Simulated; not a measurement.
# Rh2LuSi2, a composed functional: a self-consistent calculation at fixed positions

Program: an electronic-structure code (development build), plane waves with its own PAW datasets. The cell is a known structure type with other elements put in, at an estimated volume. It was generated, and needn't be a real material.

## Input

Lengths are in Å, energies in eV and positions fractional. Keys for the starting density, mixing and convergence are left out.

```yaml
crystal:
  lattice:
    - [0.0, 3.966529, 0.0]
    - [3.966529, 0.0, 0.0]
    - [1.983264, 1.983264, -4.945796]
  atoms:
    - { symbol: Rh, position: [0.75, 0.25, 0.5] }
    - { symbol: Rh, position: [0.25, 0.75, 0.5] }
    - { symbol: Lu, position: [0.0, 0.0, 0.0] }
    - { symbol: Si, position: [0.383, 0.383, 0.234] }
    - { symbol: Si, position: [0.617, 0.617, 0.766] }
kpoints:
  mp_grid: { grid: [5, 5, 4], shift: [0.5, 0.5, 0.5] }
magnetization:
  spin_polarized: false
scf:
  occupations: { method: gaussian, width: 0.0333 }
  lower_state_search: "off"
hamiltonian:
  pseudopotentials: { kind: paw }
  xc: { exchange: { slater: 0.62, rpbe: 0.38 }, correlation: vwn5 }
basis:
  ecutwfc: 420
```

## Result

- Free energy: -28573.9697 eV per cell, -5714.7939 eV per atom (its zero depends on the PAW datasets)
- Energy extrapolated to zero smearing: -28573.9684 eV per cell
- Valence electrons: 67
- k-points at the start of the run: 30
- Spin: not polarised

Electrons near each atom are the smooth valence density's integral over a sphere (radii in Å: Rh 1.40, Lu 1.40, Si 1.40). The spheres may overlap, only waves up to 11 Å⁻¹ are summed, and the values aren't ionic charges.

| Atom | Electrons |
|---|---|
| Rh 1 | 16.67 |
| Rh 2 | 16.67 |
| Lu 3 | 22.89 |
| Si 4 | 4.05 |
| Si 5 | 4.05 |

Long-wave Fourier components of the smooth valence density, as its integral over the cell times exp(-iG·r), in electrons:

| h k l | d, Å | Re | Im |
|---|---|---|---|
| 0 0 1 | 4.946 | -6.66 | 0.00 |
| 0 1 0 | 3.682 | 16.5 | 0.00 |
| 0 1 1 | 3.682 | 16.5 | 0.00 |
| 1 0 0 | 3.682 | 16.5 | 0.00 |
| 1 0 1 | 3.682 | 16.5 | 0.00 |
| 1 1 1 | 2.805 | -1.98 | 0.00 |
| 1 -1 0 | 2.805 | -1.97 | 0.00 |
| 0 1 2 | 2.536 | 16.1 | 0.00 |
| 0 1 -1 | 2.536 | 16.1 | 0.00 |
| 1 0 2 | 2.536 | 16.1 | 0.00 |
| 1 0 -1 | 2.536 | 16.1 | 0.00 |
| 0 0 2 | 2.473 | 31.7 | 0.00 |
| 1 -1 1 | 2.440 | 32.5 | 0.00 |
| 1 -1 -1 | 2.440 | 32.5 | 0.00 |

This state isn't known to be the ground state.
